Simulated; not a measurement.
# AgCsO6Li6, a composed functional: a self-consistent calculation at fixed positions

Program: an electronic-structure code (development build), plane waves with its own PAW datasets. The cell is a known structure type with other elements put in, at an estimated volume. It was generated, and needn't be a real material.

## Input

Lengths are in Å, energies in eV and positions fractional. Keys for the starting density, mixing and convergence are left out.

```yaml
crystal:
  lattice:
    - [4.198011, 2.423723, 2.425558]
    - [-4.198011, 2.423723, 2.425558]
    - [0.0, -4.847445, 2.425558]
  atoms:
    - { symbol: Ag, position: [0.0, 0.0, 0.0] }
    - { symbol: Cs, position: [0.5, 0.5, 0.5] }
    - { symbol: O, position: [0.2781, 0.9103, 0.2781] }
    - { symbol: O, position: [0.2781, 0.2781, 0.9103] }
    - { symbol: O, position: [0.9103, 0.2781, 0.2781] }
    - { symbol: O, position: [0.7219, 0.0897, 0.7219] }
    - { symbol: O, position: [0.0897, 0.7219, 0.7219] }
    - { symbol: O, position: [0.7219, 0.7219, 0.0897] }
    - { symbol: Li, position: [0.6549, 0.3451, 0.0] }
    - { symbol: Li, position: [0.0, 0.6549, 0.3451] }
    - { symbol: Li, position: [0.3451, 0.0, 0.6549] }
    - { symbol: Li, position: [0.3451, 0.6549, 0.0] }
    - { symbol: Li, position: [0.0, 0.3451, 0.6549] }
    - { symbol: Li, position: [0.6549, 0.0, 0.3451] }
kpoints:
  mp_grid: { grid: [4, 4, 4], shift: [0.0, 0.0, 0.0] }
magnetization:
  spin_polarized: false
scf:
  occupations: { method: fermi_dirac, width: 0.0116 }
  lower_state_search: "off"
hamiltonian:
  pseudopotentials: { kind: paw }
  xc: { exchange: r2scan, correlation: pbesol }
basis:
  ecutwfc: 500
```

## Result

- Free energy: -17965.9028 eV per cell, -1283.2788 eV per atom (its zero depends on the PAW datasets)
- Energy extrapolated to zero smearing: -17965.9028 eV per cell
- Valence electrons: 82
- k-points at the start of the run: 13
- Spin: not polarised

Electrons near each atom are the smooth valence density's integral over a sphere (radii in Å: Ag 1.40, Cs 1.40, O 0.95, Li 1.40). The spheres may overlap, only waves up to 11 Å⁻¹ are summed, and the values aren't ionic charges.

| Atom | Electrons |
|---|---|
| Ag 1 | 18.22 |
| Cs 2 | 6.77 |
| O 3 | 5.66 |
| O 4 | 5.66 |
| O 5 | 5.66 |
| O 6 | 5.66 |
| O 7 | 5.66 |
| O 8 | 5.66 |
| Li 9 | 3.82 |
| Li 10 | 3.82 |
| Li 11 | 3.82 |
| Li 12 | 3.82 |
| Li 13 | 3.82 |
| Li 14 | 3.82 |

Long-wave Fourier components of the smooth valence density, as its integral over the cell times exp(-iG·r), in electrons:

| h k l | d, Å | Re | Im |
|---|---|---|---|
| 0 0 1 | 5.143 | 15.0 | 0.00 |
| 0 1 0 | 5.143 | 15.0 | 0.00 |
| 1 0 0 | 5.143 | 15.0 | 0.00 |
| 0 1 -1 | 4.198 | 9.47 | 0.00 |
| 1 0 -1 | 4.198 | 9.47 | 0.00 |
| 1 -1 0 | 4.198 | 9.47 | 0.00 |
| 0 1 1 | 3.254 | 14.2 | 0.00 |
| 1 1 0 | 3.254 | 14.2 | 0.00 |
| 1 0 1 | 3.254 | 14.2 | 0.00 |
| 1 1 -1 | 3.252 | 20.9 | 0.00 |
| 1 -1 1 | 3.252 | 20.9 | 0.00 |
| 1 -1 -1 | 3.252 | 20.9 | 0.00 |
| 0 0 2 | 2.572 | 2.10 | 0.00 |
| 0 2 0 | 2.572 | 2.10 | 0.00 |

This state isn't known to be the ground state.
